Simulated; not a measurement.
# Y2Se6Ag2Ba2, r2SCAN: a self-consistent calculation at fixed positions

Program: an electronic-structure code (development build), plane waves with its own PAW datasets. The cell matches entry 1509225 of the Crystallography Open Database, at 0.977 times its volume per atom.

## Input

Lengths are in Å, energies in eV and positions fractional. Keys for the starting density, mixing and convergence are left out.

```yaml
crystal:
  lattice:
    - [4.206502, 0.0, 0.0]
    - [2.103251, -6.96122, 0.0]
    - [0.0, 0.0, -10.55446]
  atoms:
    - { symbol: "Y", position: [0.0, 0.0, 0.0] }
    - { symbol: "Y", position: [0.0, 0.0, 0.5] }
    - { symbol: Se, position: [0.63717, 0.72566, 0.95087] }
    - { symbol: Se, position: [0.36283, 0.27434, 0.45087] }
    - { symbol: Se, position: [0.36283, 0.27434, 0.04913] }
    - { symbol: Se, position: [0.63717, 0.72566, 0.54913] }
    - { symbol: Ag, position: [0.53155, 0.9369, 0.75] }
    - { symbol: Ag, position: [0.46845, 0.0631, 0.25] }
    - { symbol: Se, position: [0.0787, 0.8426, 0.25] }
    - { symbol: Se, position: [0.9213, 0.1574, 0.75] }
    - { symbol: Ba, position: [0.24967, 0.50066, 0.75] }
    - { symbol: Ba, position: [0.75033, 0.49934, 0.25] }
kpoints:
  mp_grid: { grid: [5, 3, 2], shift: [0.5, 0.0, 0.5] }
magnetization:
  spin_polarized: false
scf:
  occupations: { method: fermi_dirac }
  lower_state_search: "off"
hamiltonian:
  pseudopotentials: { kind: paw }
  xc: r2scan
basis:
  ecutwfc: 500
```

## Result

- Free energy: -67746.5945 eV per cell, -5645.5495 eV per atom (its zero depends on the PAW datasets)
- Energy extrapolated to zero smearing: -67746.5945 eV per cell
- Valence electrons: 176
- k-points at the start of the run: 8
- Spin: not polarised

Electrons near each atom are the smooth valence density's integral over a sphere (radii in Å: Y 1.40, Se 1.40, Ag 1.40, Ba 1.40). The spheres may overlap, only waves up to 11 Å⁻¹ are summed, and the values aren't ionic charges.

| Atom | Electrons |
|---|---|
| Y 1 | 8.76 |
| Y 2 | 8.76 |
| Se 3 | 15.18 |
| Se 4 | 15.18 |
| Se 5 | 15.18 |
| Se 6 | 15.18 |
| Ag 7 | 18.24 |
| Ag 8 | 18.24 |
| Se 9 | 15.27 |
| Se 10 | 15.27 |
| Ba 11 | 7.34 |
| Ba 12 | 7.34 |

Long-wave Fourier components of the smooth valence density, as its integral over the cell times exp(-iG·r), in electrons:

| h k l | d, Å | Re | Im |
|---|---|---|---|
| 0 1 0 | 6.961 | 42.1 | 0.00 |
| 0 1 1 | 5.811 | -6.33 | 0.00 |
| 0 1 -1 | 5.811 | 6.33 | 0.00 |
| 0 0 2 | 5.277 | -12.0 | 0.00 |
| 0 1 2 | 4.205 | -23.9 | 0.00 |
| 0 1 -2 | 4.205 | -23.9 | 0.00 |
| 1 0 0 | 4.027 | -26.5 | 0.00 |
| 1 1 0 | 4.027 | -26.5 | 0.00 |
| 1 0 1 | 3.762 | -19.5 | 0.00 |
| 1 0 -1 | 3.762 | 19.5 | 0.00 |
| 1 1 1 | 3.762 | 19.5 | 0.00 |
| 1 1 -1 | 3.762 | -19.5 | 0.00 |
| 0 2 0 | 3.481 | -14.9 | 0.00 |
| 0 2 1 | 3.305 | 6.52 | 0.00 |

This state isn't known to be the ground state.
